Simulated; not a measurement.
# Sr2CuO2Cl2, r2SCAN: a self-consistent calculation at fixed positions

Program: an electronic-structure code (development build), plane waves with its own PAW datasets. The cell is strained, with displaced atoms. It was generated, and needn't be a real material.

## Input

Lengths are in Å, energies in eV and positions fractional. Keys for the starting density, mixing and convergence are left out.

```yaml
crystal:
  lattice:
    - [0.021495, 4.016279, 0.005986]
    - [4.001616, 0.021495, 0.014416]
    - [1.983235, 2.007128, -7.879498]
  atoms:
    - { symbol: Sr, position: [0.441255, 0.403941, 0.225464], spin: 0.0 }
    - { symbol: Sr, position: [0.605231, 0.589825, 0.788727], spin: 0.0 }
    - { symbol: Cu, position: [0.951018, 0.007678, 0.000856], spin: 1.0 }
    - { symbol: O, position: [0.446091, 0.974033, 0.997481], spin: 0.0 }
    - { symbol: O, position: [0.04539, 0.46856, 0.990993], spin: 0.0 }
    - { symbol: Cl, position: [0.168906, 0.138393, 0.635359], spin: 0.0 }
    - { symbol: Cl, position: [0.818872, 0.811821, 0.36905], spin: 0.0 }
kpoints:
  mp_grid: { grid: [5, 5, 3], shift: [0.0, 0.5, 0.0] }
magnetization:
  spin_polarized: true
scf:
  occupations: { method: cold, width: 0.0109 }
hamiltonian:
  pseudopotentials: { kind: paw }
  xc: r2scan
basis:
  ecutwfc: 500
```

## Result

- Free energy: -17056.2623 eV per cell, -2436.6089 eV per atom (its zero depends on the PAW datasets)
- Energy extrapolated to zero smearing: -17056.2623 eV per cell
- Valence electrons: 65
- k-points at the start of the run: 38
- Spin: collinear
- Total spin moment of the cell: about 0.0 μB

Electrons near each atom are the smooth valence density's integral over a sphere (radii in Å: Sr 1.40, Cu 1.40, O 0.95, Cl 1.28). The spheres may overlap, only waves up to 11 Å⁻¹ are summed, and the values aren't ionic charges. The spin moments are the program's own, from other spheres that don't overlap.

| Atom | Electrons | Spin moment, μB |
|---|---|---|
| Sr 1 | 8.03 | 0.00 |
| Sr 2 | 8.06 | 0.00 |
| Cu 3 | 18.89 | 0.03 |
| O 4 | 5.66 | 0.01 |
| O 5 | 5.66 | 0.00 |
| Cl 6 | 6.27 | 0.00 |
| Cl 7 | 6.27 | 0.00 |

Long-wave Fourier components of the smooth valence density, as the integral over the cell of the density times exp(-iG·r), in electrons:

| h k l | d, Å | Re | Im |
|---|---|---|---|
| 0 0 1 | 7.889 | 24.7 | 0.33 |
| 0 0 2 | 3.945 | 14.3 | 1.58 |
| 1 0 0 | 3.895 | 9.20 | 3.36 |
| 1 0 1 | 3.889 | 11.0 | 3.36 |
| 0 1 0 | 3.885 | 10.8 | -0.35 |
| 0 1 1 | 3.872 | 10.2 | -0.64 |
| 1 0 -1 | 3.196 | 9.68 | 0.82 |
| 0 1 -1 | 3.196 | 11.0 | -1.63 |
| 1 0 2 | 3.188 | 13.1 | 0.30 |
| 0 1 2 | 3.174 | 13.5 | -2.73 |
| 1 1 1 | 2.850 | 20.1 | 1.28 |
| 1 -1 0 | 2.820 | 19.9 | 4.04 |
| 1 1 0 | 2.687 | 6.00 | 0.82 |
| 1 1 2 | 2.674 | 0.36 | 0.50 |

This state isn't known to be the ground state.
